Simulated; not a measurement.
# Fe2Ni4, r2SCAN +U: a self-consistent calculation at fixed positions

Program: an electronic-structure code (development build), plane waves with its own PAW datasets. The cell is a known structure type with other elements put in, at an estimated volume. It was generated, and needn't be a real material.

## Input

Lengths are in Å, energies in eV and positions fractional. Keys for the starting density, mixing and convergence are left out.

```yaml
crystal:
  lattice:
    - [0.0, 3.179819, 3.179819]
    - [3.179819, 0.0, 3.179819]
    - [3.179819, 3.179819, 0.0]
  atoms:
    - { symbol: Fe, position: [0.0, 0.0, 0.0] }
    - { symbol: Fe, position: [0.25, 0.25, 0.25] }
    - { symbol: Ni, position: [0.625, 0.625, 0.625] }
    - { symbol: Ni, position: [0.125, 0.625, 0.625] }
    - { symbol: Ni, position: [0.625, 0.625, 0.125] }
    - { symbol: Ni, position: [0.625, 0.125, 0.625] }
kpoints:
  mp_grid: { grid: [5, 5, 5], shift: [0.0, 0.0, 0.0] }
magnetization:
  spin_polarized: false
scf:
  occupations: { method: fermi_dirac }
  lower_state_search: "off"
hamiltonian:
  pseudopotentials: { kind: paw }
  xc: r2scan
  hubbard:
    projectors: all-electron-ortho-atomic
    sites:
      - { species: Fe, l: d, u_eff: 6.67 }
      - { species: Ni, l: d, u_eff: 2.5 }
basis:
  ecutwfc: 500
```

## Result

- Free energy: -32335.9527 eV per cell, -5389.3255 eV per atom (its zero depends on the PAW datasets)
- Energy extrapolated to zero smearing: -32335.8695 eV per cell
- Valence electrons: 104
- k-points at the start of the run: 10
- Spin: not polarised

Electrons near each atom are the smooth valence density's integral over a sphere (radii in Å: Fe 1.40, Ni 1.38). The spheres may overlap, only waves up to 11 Å⁻¹ are summed, and the values aren't ionic charges.

| Atom | Electrons |
|---|---|
| Fe 1 | 15.59 |
| Fe 2 | 15.59 |
| Ni 3 | 18.46 |
| Ni 4 | 18.46 |
| Ni 5 | 18.46 |
| Ni 6 | 18.46 |

Eigenvalues of the Hubbard occupation matrices (for one spin):

- Fe 1 3d: 0.15 0.15 0.98 0.98 0.98
- Fe 2 3d: 0.15 0.15 0.98 0.98 0.98
- Ni 3 3d: 0.87 0.88 0.88 0.94 0.94
- Ni 4 3d: 0.87 0.88 0.88 0.94 0.94
- Ni 5 3d: 0.87 0.88 0.88 0.94 0.94
- Ni 6 3d: 0.87 0.88 0.88 0.94 0.94

Long-wave Fourier components of the smooth valence density, as its integral over the cell times exp(-iG·r), in electrons:

| h k l | d, Å | Re | Im |
|---|---|---|---|
| 0 0 1 | 3.672 | -8.48 | 8.48 |
| 0 1 0 | 3.672 | -8.48 | 8.48 |
| 1 0 0 | 3.672 | -8.48 | 8.48 |
| 1 1 1 | 3.672 | -8.48 | -8.48 |
| 1 2 1 | 2.248 | 18.6 | 0.00 |
| 2 1 1 | 2.248 | 18.6 | 0.00 |
| 0 1 -1 | 2.248 | 18.6 | 0.00 |
| 1 0 -1 | 2.248 | 18.6 | 0.00 |
| 1 1 2 | 2.248 | 18.6 | 0.00 |
| 1 -1 0 | 2.248 | 18.6 | 0.00 |
| 0 1 2 | 1.917 | 22.3 | 22.3 |
| 0 2 1 | 1.917 | 22.3 | 22.3 |
| 1 0 2 | 1.917 | 22.3 | 22.3 |
| 1 1 -1 | 1.917 | 22.3 | -22.3 |

This state isn't known to be the ground state.
